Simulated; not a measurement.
# CuC2N2S2, a composed functional: a self-consistent calculation at fixed positions

Program: an electronic-structure code (development build), plane waves with its own PAW datasets. The cell is strained, with displaced atoms. It was generated, and needn't be a real material.

## Input

Lengths are in Å, energies in eV and positions fractional. Keys for the starting density, mixing and convergence are left out.

```yaml
crystal:
  lattice:
    - [4.002741, -0.014151, -0.000741]
    - [1.678574, 5.261647, 0.022558]
    - [0.527683, 1.146543, 6.069026]
  atoms:
    - { symbol: Cu, position: [0.000654, 0.003778, 0.994678] }
    - { symbol: C, position: [0.215792, 0.519495, 0.794596] }
    - { symbol: C, position: [0.763178, 0.477142, 0.221895] }
    - { symbol: "N", position: [0.830983, 0.279861, 0.156976] }
    - { symbol: "N", position: [0.139589, 0.722278, 0.844554] }
    - { symbol: S, position: [0.3211, 0.225808, 0.709366] }
    - { symbol: S, position: [0.688064, 0.763193, 0.280572] }
kpoints:
  mp_grid: { grid: [5, 4, 3], shift: [0.5, 0.0, 0.0] }
magnetization:
  spin_polarized: false
scf:
  occupations: { method: methfessel_paxton, width: 0.0706 }
  lower_state_search: "off"
hamiltonian:
  pseudopotentials: { kind: paw }
  xc: { exchange: { slater: 0.4, pbe: 0.6 }, correlation: pbe }
basis:
  ecutwfc: 420
```

## Result

- Free energy: -9592.4988 eV per cell, -1370.3570 eV per atom (its zero depends on the PAW datasets)
- Energy extrapolated to zero smearing: -9592.4983 eV per cell
- Valence electrons: 49
- k-points at the start of the run: 31
- Spin: not polarised

Electrons near each atom are the smooth valence density's integral over a sphere (radii in Å: Cu 1.40, C 1.06, N 1.02, S 1.32). The spheres may overlap, only waves up to 11 Å⁻¹ are summed, and the values aren't ionic charges.

| Atom | Electrons |
|---|---|
| Cu 1 | 18.78 |
| C 2 | 4.71 |
| C 3 | 4.80 |
| N 4 | 5.30 |
| N 5 | 5.35 |
| S 6 | 5.43 |
| S 7 | 5.61 |

Long-wave Fourier components of the smooth valence density, as the integral over the cell of the density times exp(-iG·r), in electrons:

| h k l | d, Å | Re | Im |
|---|---|---|---|
| 0 0 1 | 6.064 | 22.0 | 0.40 |
| 0 1 0 | 5.171 | 10.2 | -0.43 |
| 0 1 1 | 4.366 | 14.3 | 0.84 |
| 1 0 0 | 3.817 | 18.2 | 0.50 |
| 1 1 0 | 3.613 | 14.5 | -0.04 |
| 0 1 -1 | 3.610 | 13.9 | -0.97 |
| 1 1 1 | 3.341 | 8.45 | -0.15 |
| 1 0 1 | 3.265 | 32.3 | 1.16 |
| 1 0 -1 | 3.196 | 3.37 | -1.06 |
| 0 0 2 | 3.032 | 3.32 | 1.12 |
| 1 1 -1 | 2.911 | 27.1 | 0.14 |
| 0 1 2 | 2.864 | 9.72 | 0.17 |
| 1 -1 0 | 2.717 | 10.8 | -0.58 |
| 0 2 0 | 2.586 | 7.59 | -0.80 |

This state isn't known to be the ground state.
